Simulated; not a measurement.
# Cs2Lu2Cd2Te6, r2SCAN with spin-orbit coupling: a self-consistent calculation at fixed positions

Program: an electronic-structure code (development build), plane waves with its own PAW datasets. The cell is strained, with displaced atoms. It was generated, and needn't be a real material.

## Input

Lengths are in Å, energies in eV and positions fractional. Keys for the starting density, mixing and convergence are left out.

```yaml
crystal:
  lattice:
    - [4.467401, -0.040552, 0.021123]
    - [2.310539, -8.208087, -0.171234]
    - [-0.055478, -0.251994, -11.268949]
  atoms:
    - { symbol: Cs, position: [0.76235, 0.517437, 0.251239] }
    - { symbol: Cs, position: [0.243031, 0.498629, 0.750177] }
    - { symbol: Lu, position: [0.970071, 0.003714, 0.499314] }
    - { symbol: Lu, position: [0.989353, 0.999934, 0.990908] }
    - { symbol: Cd, position: [0.446668, 0.079437, 0.252626] }
    - { symbol: Cd, position: [0.541897, 0.92232, 0.745413] }
    - { symbol: Te, position: [0.36357, 0.256712, 0.44747] }
    - { symbol: Te, position: [0.618719, 0.751899, 0.957573] }
    - { symbol: Te, position: [0.606714, 0.754412, 0.539563] }
    - { symbol: Te, position: [0.400265, 0.240186, 0.044883] }
    - { symbol: Te, position: [0.075118, 0.874505, 0.240008] }
    - { symbol: Te, position: [0.927268, 0.129138, 0.756969] }
kpoints:
  mp_grid: { grid: [4, 3, 2], shift: [0.0, 0.5, 0.5] }
magnetization:
  noncollinear: true
  spin_orbit: true
scf:
  occupations: { method: fermi_dirac }
hamiltonian:
  pseudopotentials: { kind: paw_fr }
  xc: r2scan
basis:
  ecutwfc: 500
```

## Result

- Free energy: -99218.8989 eV per cell, -8268.2416 eV per atom (its zero depends on the PAW datasets)
- Energy extrapolated to zero smearing: -99218.8988 eV per cell
- Valence electrons: 204
- k-points at the start of the run: 12
- Spin: spinor wavefunctions, with every site's spin moment under 0.01 μB

Electrons near each atom are the smooth valence density's integral over a sphere (radii in Å: Cs 1.40, Lu 1.40, Cd 1.40, Te 1.40). The spheres may overlap, only waves up to 11 Å⁻¹ are summed, and the values aren't ionic charges.

| Atom | Electrons |
|---|---|
| Cs 1 | 6.70 |
| Cs 2 | 6.69 |
| Lu 3 | 22.72 |
| Lu 4 | 22.83 |
| Cd 5 | 18.88 |
| Cd 6 | 18.83 |
| Te 7 | 14.25 |
| Te 8 | 14.25 |
| Te 9 | 14.24 |
| Te 10 | 14.28 |
| Te 11 | 14.29 |
| Te 12 | 14.31 |

Long-wave Fourier components of the smooth valence density, as its integral over the cell times exp(-iG·r), in electrons:

| h k l | d, Å | Re | Im |
|---|---|---|---|
| 0 0 1 | 11.260 | 0.87 | -0.17 |
| 0 1 0 | 8.181 | 86.1 | -0.17 |
| 0 1 1 | 6.764 | -10.4 | 1.46 |
| 0 1 -1 | 6.482 | 13.4 | -0.74 |
| 0 0 2 | 5.630 | 14.9 | 3.35 |
| 0 1 2 | 4.738 | 9.44 | 1.59 |
| 0 1 -2 | 4.544 | 2.86 | -0.21 |
| 1 1 0 | 4.330 | -2.72 | 2.98 |
| 1 0 0 | 4.288 | -4.85 | 3.33 |
| 0 2 0 | 4.090 | 18.7 | -1.55 |
| 1 1 1 | 4.044 | 16.6 | 2.40 |
| 1 1 -1 | 4.039 | -11.5 | -2.74 |
| 1 0 -1 | 4.037 | 20.0 | -1.38 |
| 1 0 1 | 3.979 | -18.2 | 1.07 |

This state isn't known to be the ground state.
